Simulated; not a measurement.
# WI, a composed functional: a self-consistent calculation at fixed positions

Program: an electronic-structure code (development build), plane waves with its own PAW datasets. The cell is a known structure type with other elements put in, at an estimated volume. It was generated, and needn't be a real material.

## Input

Lengths are in Å, energies in eV and positions fractional. Keys for the starting density, mixing and convergence are left out.

```yaml
crystal:
  lattice:
    - [3.8798273, 0.0, 0.0]
    - [0.0, 3.8798273, 0.0]
    - [0.0, 0.0, 3.8798273]
  atoms:
    - { symbol: W, position: [0.0, 0.0, 0.0], spin: 1.0 }
    - { symbol: I, position: [0.5, 0.5, 0.5] }
kpoints:
  mp_grid: { grid: [5, 5, 5], shift: [0, 0, 0] }
magnetization:
  spin_polarized: true
scf:
  occupations: { method: fermi_dirac }
hamiltonian:
  pseudopotentials: { kind: paw }
  xc:
    exchange: pbe
    correlation: pbe
    exx: { coeff: 0.212, omega: 0.168 }
basis:
  ecutwfc: 420
```

## Result

- Free energy: -17897.2876 eV per cell, -8948.6438 eV per atom (its zero depends on the PAW datasets)
- Energy extrapolated to zero smearing: -17897.2669 eV per cell
- Valence electrons: 31
- k-points at the start of the run: 10
- Spin: collinear
- Total spin moment of the cell: about 4.4 μB

Electrons near each atom are the smooth valence density's integral over a sphere (radii in Å: W 1.40, I 1.40). The spheres may overlap, only waves up to 11 Å⁻¹ are summed, and the values aren't ionic charges. The spin moments are the program's own, from other spheres that don't overlap.

| Atom | Electrons | Spin moment, μB |
|---|---|---|
| W 1 | 11.93 | 3.65 |
| I 2 | 15.00 | 0.04 |

Long-wave Fourier components of the smooth valence density, as its integral over the cell times exp(-iG·r), in electrons:

| h k l | d, Å | Re | Im |
|---|---|---|---|
| 0 0 1 | 3.880 | -2.88 | 0.00 |
| 0 1 0 | 3.880 | -2.88 | 0.00 |
| 1 0 0 | 3.880 | -2.88 | 0.00 |
| 0 1 1 | 2.744 | 15.9 | 0.00 |
| 0 1 -1 | 2.744 | 15.9 | 0.00 |
| 1 0 1 | 2.744 | 15.9 | 0.00 |
| 1 0 -1 | 2.744 | 15.9 | 0.00 |
| 1 1 0 | 2.744 | 15.9 | 0.00 |
| 1 -1 0 | 2.744 | 15.9 | 0.00 |
| 1 1 1 | 2.240 | -2.50 | 0.00 |
| 1 1 -1 | 2.240 | -2.50 | 0.00 |
| 1 -1 1 | 2.240 | -2.50 | 0.00 |
| 1 -1 -1 | 2.240 | -2.50 | 0.00 |
| 0 0 2 | 1.940 | 9.96 | 0.00 |

This state isn't known to be the ground state.
